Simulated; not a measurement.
# GeCu2S4Cd, a composed functional: a self-consistent calculation at fixed positions

Program: an electronic-structure code (development build), plane waves with its own PAW datasets. The cell is a known structure type with other elements put in, then strained and with its atoms displaced. It was generated, and needn't be a real material.

## Input

Lengths are in Å, energies in eV and positions fractional. Keys for the starting density, mixing and convergence are left out.

```yaml
crystal:
  lattice:
    - [0.017395, 5.556953, 0.072919]
    - [5.614244, 0.017395, 0.004635]
    - [2.811363, 2.717066, -5.277177]
  atoms:
    - { symbol: Ge, position: [0.493517, 0.501332, 0.991635] }
    - { symbol: Cu, position: [0.261664, 0.771149, 0.497889] }
    - { symbol: Cu, position: [0.741942, 0.251893, 0.49217] }
    - { symbol: S, position: [0.406766, 0.409178, 0.735842] }
    - { symbol: S, position: [0.599841, 0.158018, 0.25554] }
    - { symbol: S, position: [0.874035, 0.842271, 0.73531] }
    - { symbol: S, position: [0.149309, 0.627495, 0.236056] }
    - { symbol: Cd, position: [0.019122, 0.015729, 0.98702] }
kpoints:
  mp_grid: { grid: [2, 2, 2], shift: [0, 0, 0] }
magnetization:
  spin_polarized: false
scf:
  occupations: { method: methfessel_paxton, width: 0.0132 }
hamiltonian:
  pseudopotentials: { kind: paw }
  xc:
    exchange: pbe
    correlation: pbe
    exx: { coeff: 0.383, omega: 0.241 }
basis:
  ecutwfc: 420
```

## Result

The hybrid ran on the mesh above. Its free energy and density were then corrected to a 4×4×4 mesh, by adding the change that a PBE run showed between the two meshes.

- Free energy: -29419.5368 eV per cell, -3677.4421 eV per atom (its zero depends on the PAW datasets)
- Valence electrons: 96
- k-points at the start of the run: 8
- Spin: not polarised

Electrons near each atom are the smooth valence density's integral over a sphere (radii in Å: Ge 1.40, Cu 1.40, S 1.32, Cd 1.40). The spheres may overlap, only waves up to 11 Å⁻¹ are summed, and the values aren't ionic charges.

| Atom | Electrons |
|---|---|
| Ge 1 | 13.22 |
| Cu 2 | 18.69 |
| Cu 3 | 18.57 |
| S 4 | 5.51 |
| S 5 | 5.47 |
| S 6 | 5.42 |
| S 7 | 5.44 |
| Cd 8 | 18.74 |

Long-wave Fourier components of the smooth valence density, as the integral over the cell of the density times exp(-iG·r), in electrons:

| h k l | d, Å | Re | Im |
|---|---|---|---|
| 0 0 1 | 5.315 | -5.97 | 0.94 |
| 1 0 0 | 4.978 | 1.38 | -2.73 |
| 0 1 0 | 4.967 | 5.14 | -0.89 |
| 0 1 1 | 4.961 | 0.35 | -1.04 |
| 1 0 1 | 4.871 | 6.59 | -1.74 |
| 1 1 1 | 3.961 | -5.53 | -0.08 |
| 1 -1 0 | 3.937 | -5.81 | -3.31 |
| 1 1 0 | 3.207 | 54.6 | 6.19 |
| 1 -1 -1 | 3.190 | 53.3 | -11.8 |
| 1 1 2 | 3.146 | 53.2 | -11.2 |
| 1 -1 1 | 3.137 | 52.5 | 15.8 |
| 1 0 -1 | 3.023 | 6.28 | -3.21 |
| 0 1 -1 | 2.998 | 3.50 | -1.15 |
| 0 1 2 | 2.994 | 8.65 | 0.03 |

This state isn't known to be the ground state.
